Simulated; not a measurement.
# V2Cl2O2, r2SCAN +U: a self-consistent calculation at fixed positions

Program: an electronic-structure code (development build), plane waves with its own PAW datasets. The cell matches entry 2106692 of the Crystallography Open Database, at 1.018 times its volume per atom.

## Input

Lengths are in Å, energies in eV and positions fractional. Keys for the starting density, mixing and convergence are left out.

```yaml
crystal:
  lattice:
    - [3.802522, 0.0, 0.0]
    - [0.0, 3.319662, 0.0]
    - [0.0, 0.0, 7.957129]
  atoms:
    - { symbol: V, position: [0.0, 0.5, 0.1148], spin: 2.0 }
    - { symbol: V, position: [0.5, 0.0, 0.8852], spin: 2.0 }
    - { symbol: Cl, position: [0.0, 0.0, 0.3279] }
    - { symbol: Cl, position: [0.5, 0.5, 0.6721] }
    - { symbol: O, position: [0.0, 0.0, 0.9542] }
    - { symbol: O, position: [0.5, 0.5, 0.0458] }
kpoints:
  mp_grid: { grid: [5, 5, 3], shift: [0.0, 0.0, 0.5] }
magnetization:
  spin_polarized: true
scf:
  occupations: { method: fermi_dirac }
hamiltonian:
  pseudopotentials: { kind: paw }
  xc: r2scan
  hubbard:
    projectors: atomic
    sites: [{ species: V, l: d, u: 5.82, j: 0.6 }]
    double_counting: amf
basis:
  ecutwfc: 500
```

## Result

- Free energy: -9150.5078 eV per cell, -1525.0846 eV per atom (its zero depends on the PAW datasets)
- Energy extrapolated to zero smearing: -9150.5078 eV per cell
- Valence electrons: 52
- k-points at the start of the run: 38 (the crystal's symmetry wasn't imposed)
- Spin: collinear, with every site's spin moment under 0.01 μB

Electrons near each atom are the smooth valence density's integral over a sphere (radii in Å: V 1.40, Cl 1.28, O 0.95). The spheres may overlap, only waves up to 11 Å⁻¹ are summed, and the values aren't ionic charges.

| Atom | Electrons |
|---|---|
| V 1 | 12.46 |
| V 2 | 12.46 |
| Cl 3 | 6.30 |
| Cl 4 | 6.30 |
| O 5 | 5.81 |
| O 6 | 5.81 |

Long-wave Fourier components of the smooth valence density, as its integral over the cell times exp(-iG·r), in electrons:

| h k l | d, Å | Re | Im |
|---|---|---|---|
| 0 0 1 | 7.957 | 23.0 | 0.00 |
| 0 0 2 | 3.979 | 5.81 | 0.00 |
| 1 0 1 | 3.431 | 0.00 | -16.4 |
| 1 0 -1 | 3.431 | 0.00 | 16.4 |
| 0 1 1 | 3.064 | 0.00 | 7.06 |
| 0 1 -1 | 3.064 | 0.00 | -7.06 |
| 1 0 2 | 2.749 | 0.00 | -5.77 |
| 1 0 -2 | 2.749 | 0.00 | 5.77 |
| 0 0 3 | 2.652 | 2.71 | 0.00 |
| 0 1 2 | 2.549 | 0.00 | 23.1 |
| 0 1 -2 | 2.549 | 0.00 | -23.1 |
| 1 1 0 | 2.501 | -1.30 | 0.00 |
| 1 -1 0 | 2.501 | -1.30 | 0.00 |
| 1 1 1 | 2.386 | -5.19 | 0.00 |

This state isn't known to be the ground state.
